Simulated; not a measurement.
# S4Si4Gd2, a composed functional: a self-consistent calculation at fixed positions

Program: an electronic-structure code (development build), plane waves with its own PAW datasets. The cell is a known structure type with other elements put in, at an estimated volume. It was generated, and needn't be a real material.

## Input

Lengths are in Å, energies in eV and positions fractional. Keys for the starting density, mixing and convergence are left out.

```yaml
crystal:
  lattice:
    - [4.361103, 0.0, 0.0]
    - [0.0, 4.361103, 0.0]
    - [0.0, 0.0, 10.230815]
  atoms:
    - { symbol: S, position: [0.0, 0.0, 0.0] }
    - { symbol: S, position: [0.5, 0.5, 0.0] }
    - { symbol: Si, position: [0.0, 0.0, 0.5] }
    - { symbol: Si, position: [0.5, 0.5, 0.5] }
    - { symbol: S, position: [0.0, 0.5, 0.376] }
    - { symbol: S, position: [0.5, 0.0, 0.624] }
    - { symbol: Si, position: [0.0, 0.5, 0.131] }
    - { symbol: Si, position: [0.5, 0.0, 0.869] }
    - { symbol: Gd, position: [0.0, 0.5, 0.744] }
    - { symbol: Gd, position: [0.5, 0.0, 0.256] }
kpoints:
  mp_grid: { grid: [4, 4, 2], shift: [0.5, 0.5, 0.5] }
magnetization:
  spin_polarized: false
scf:
  occupations: { method: fermi_dirac }
  lower_state_search: "off"
hamiltonian:
  pseudopotentials: { kind: paw }
  xc: { exchange: { rpbe: 0.77, slater: 0.23 }, correlation: lyp }
basis:
  ecutwfc: 420
```

## Result

- Free energy: -24617.6122 eV per cell, -2461.7612 eV per atom (its zero depends on the PAW datasets)
- Energy extrapolated to zero smearing: -24616.7403 eV per cell
- Valence electrons: 76
- k-points at the start of the run: 3
- Spin: not polarised

Electrons near each atom are the smooth valence density's integral over a sphere (radii in Å: S 1.32, Si 1.40, Gd 1.40). The spheres may overlap, only waves up to 11 Å⁻¹ are summed, and the values aren't ionic charges.

| Atom | Electrons |
|---|---|
| S 1 | 5.35 |
| S 2 | 5.35 |
| Si 3 | 3.23 |
| Si 4 | 3.23 |
| S 5 | 5.39 |
| S 6 | 5.39 |
| Si 7 | 3.16 |
| Si 8 | 3.16 |
| Gd 9 | 15.82 |
| Gd 10 | 15.82 |

Long-wave Fourier components of the smooth valence density, as its integral over the cell times exp(-iG·r), in electrons:

| h k l | d, Å | Re | Im |
|---|---|---|---|
| 0 0 1 | 10.231 | -0.34 | 0.00 |
| 0 0 2 | 5.115 | -14.9 | 0.00 |
| 0 1 1 | 4.012 | 0.00 | -17.6 |
| 0 1 -1 | 4.012 | 0.00 | 17.6 |
| 1 0 1 | 4.012 | 0.00 | 17.6 |
| 1 0 -1 | 4.012 | 0.00 | -17.6 |
| 0 0 3 | 3.410 | 8.30 | 0.00 |
| 0 1 2 | 3.319 | 0.00 | -1.59 |
| 0 1 -2 | 3.319 | 0.00 | 1.59 |
| 1 0 2 | 3.319 | 0.00 | 1.59 |
| 1 0 -2 | 3.319 | 0.00 | -1.59 |
| 1 1 0 | 3.084 | -21.4 | 0.00 |
| 1 -1 0 | 3.084 | -21.4 | 0.00 |
| 1 1 1 | 2.953 | 6.20 | 0.00 |

This state isn't known to be the ground state.
